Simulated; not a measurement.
# VZr3, r2SCAN: a self-consistent calculation at fixed positions

Program: an electronic-structure code (development build), plane waves with its own PAW datasets. The cell is a known structure type with other elements put in, at an estimated volume. It was generated, and needn't be a real material.

## Input

Lengths are in Å, energies in eV and positions fractional. Keys for the starting density, mixing and convergence are left out.

```yaml
crystal:
  lattice:
    - [4.369274, 0.0, 0.0]
    - [0.0, 4.369274, 0.0]
    - [0.0, 0.0, 4.369274]
  atoms:
    - { symbol: V, position: [0.0, 0.0, 0.0] }
    - { symbol: Zr, position: [0.0, 0.5, 0.5] }
    - { symbol: Zr, position: [0.5, 0.0, 0.5] }
    - { symbol: Zr, position: [0.5, 0.5, 0.0] }
kpoints:
  mp_grid: { grid: [4, 4, 4], shift: [0.5, 0.5, 0.5] }
magnetization:
  spin_polarized: false
scf:
  occupations: { method: fermi_dirac }
  lower_state_search: "off"
hamiltonian:
  pseudopotentials: { kind: paw }
  xc: r2scan
basis:
  ecutwfc: 500
```

## Result

- Free energy: -15501.0826 eV per cell, -3875.2707 eV per atom (its zero depends on the PAW datasets)
- Energy extrapolated to zero smearing: -15500.9416 eV per cell
- Valence electrons: 49
- k-points at the start of the run: 4
- Spin: not polarised

Electrons near each atom are the smooth valence density's integral over a sphere (radii in Å: V 1.40, Zr 1.40). The spheres may overlap, only waves up to 11 Å⁻¹ are summed, and the values aren't ionic charges.

| Atom | Electrons |
|---|---|
| V 1 | 11.97 |
| Zr 2 | 10.12 |
| Zr 3 | 10.12 |
| Zr 4 | 10.12 |

Long-wave Fourier components of the smooth valence density, as its integral over the cell times exp(-iG·r), in electrons:

| h k l | d, Å | Re | Im |
|---|---|---|---|
| 0 0 1 | 4.369 | 2.00 | 0.00 |
| 0 1 0 | 4.369 | 2.00 | 0.00 |
| 1 0 0 | 4.369 | 2.00 | 0.00 |
| 0 1 1 | 3.090 | 2.37 | 0.00 |
| 0 1 -1 | 3.090 | 2.37 | 0.00 |
| 1 0 1 | 3.090 | 2.37 | 0.00 |
| 1 0 -1 | 3.090 | 2.37 | 0.00 |
| 1 1 0 | 3.090 | 2.37 | 0.00 |
| 1 -1 0 | 3.090 | 2.37 | 0.00 |
| 1 1 1 | 2.523 | 21.1 | 0.00 |
| 1 1 -1 | 2.523 | 21.1 | 0.00 |
| 1 -1 1 | 2.523 | 21.1 | 0.00 |
| 1 -1 -1 | 2.523 | 21.1 | 0.00 |
| 0 0 2 | 2.185 | 17.4 | 0.00 |

This state isn't known to be the ground state.
